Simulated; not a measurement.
# La2P2Se2, HSE06: a self-consistent calculation at fixed positions

Program: an electronic-structure code (development build), plane waves with its own PAW datasets. The cell is a known structure type with other elements put in, at an estimated volume. It was generated, and needn't be a real material.

## Input

Lengths are in Å, energies in eV and positions fractional. Keys for the starting density, mixing and convergence are left out.

```yaml
crystal:
  lattice:
    - [0.0, 0.0, 5.219997]
    - [3.748523, 0.0, 0.0]
    - [1.874262, 6.67523, -2.609999]
  atoms:
    - { symbol: La, position: [0.6188, 0.8812, 0.2376] }
    - { symbol: La, position: [0.3812, 0.1188, 0.7624] }
    - { symbol: P, position: [0.221, 0.5, 0.0] }
    - { symbol: P, position: [0.779, 0.5, 0.0] }
    - { symbol: Se, position: [0.211, 0.789, 0.422] }
    - { symbol: Se, position: [0.789, 0.211, 0.578] }
kpoints:
  mp_grid: { grid: [2, 3, 2], shift: [0, 0, 0] }
magnetization:
  spin_polarized: false
scf:
  occupations: { method: cold, width: 0.0128 }
hamiltonian:
  pseudopotentials: { kind: paw }
  xc: hse06
basis:
  ecutwfc: 420
```

## Result

The hybrid ran on the mesh above. Its free energy and density were then corrected to a 4×5×3 mesh, by adding the change that a PBE run showed between the two meshes.

- Free energy: -24967.4025 eV per cell, -4161.2338 eV per atom (its zero depends on the PAW datasets)
- Valence electrons: 64
- k-points at the start of the run: 6
- Spin: not polarised

Electrons near each atom are the smooth valence density's integral over a sphere (radii in Å: La 1.40, P 1.39, Se 1.40). The spheres may overlap, only waves up to 11 Å⁻¹ are summed, and the values aren't ionic charges.

| Atom | Electrons |
|---|---|
| La 1 | 8.37 |
| La 2 | 8.37 |
| P 3 | 4.61 |
| P 4 | 4.61 |
| Se 5 | 15.08 |
| Se 6 | 15.08 |

Long-wave Fourier components of the smooth valence density, as its integral over the cell times exp(-iG·r), in electrons:

| h k l | d, Å | Re | Im |
|---|---|---|---|
| 0 0 1 | 6.675 | -16.4 | 0.00 |
| 1 0 0 | 4.862 | -2.65 | 0.00 |
| 1 0 -1 | 4.862 | -2.65 | 0.00 |
| 0 1 1 | 3.609 | 8.72 | 0.00 |
| 0 1 0 | 3.609 | 8.72 | 0.00 |
| 1 0 1 | 3.386 | -9.02 | 0.00 |
| 1 0 -2 | 3.386 | -9.02 | 0.00 |
| 0 0 2 | 3.338 | 8.01 | 0.00 |
| 1 1 0 | 3.045 | 13.3 | 0.00 |
| 1 -1 -1 | 3.045 | 13.3 | 0.00 |
| 0 1 2 | 2.867 | -21.9 | 0.00 |
| 0 1 -1 | 2.867 | -21.9 | 0.00 |
| 1 1 1 | 2.770 | -19.2 | 0.00 |
| 1 1 -1 | 2.770 | -19.2 | 0.00 |

This state isn't known to be the ground state.
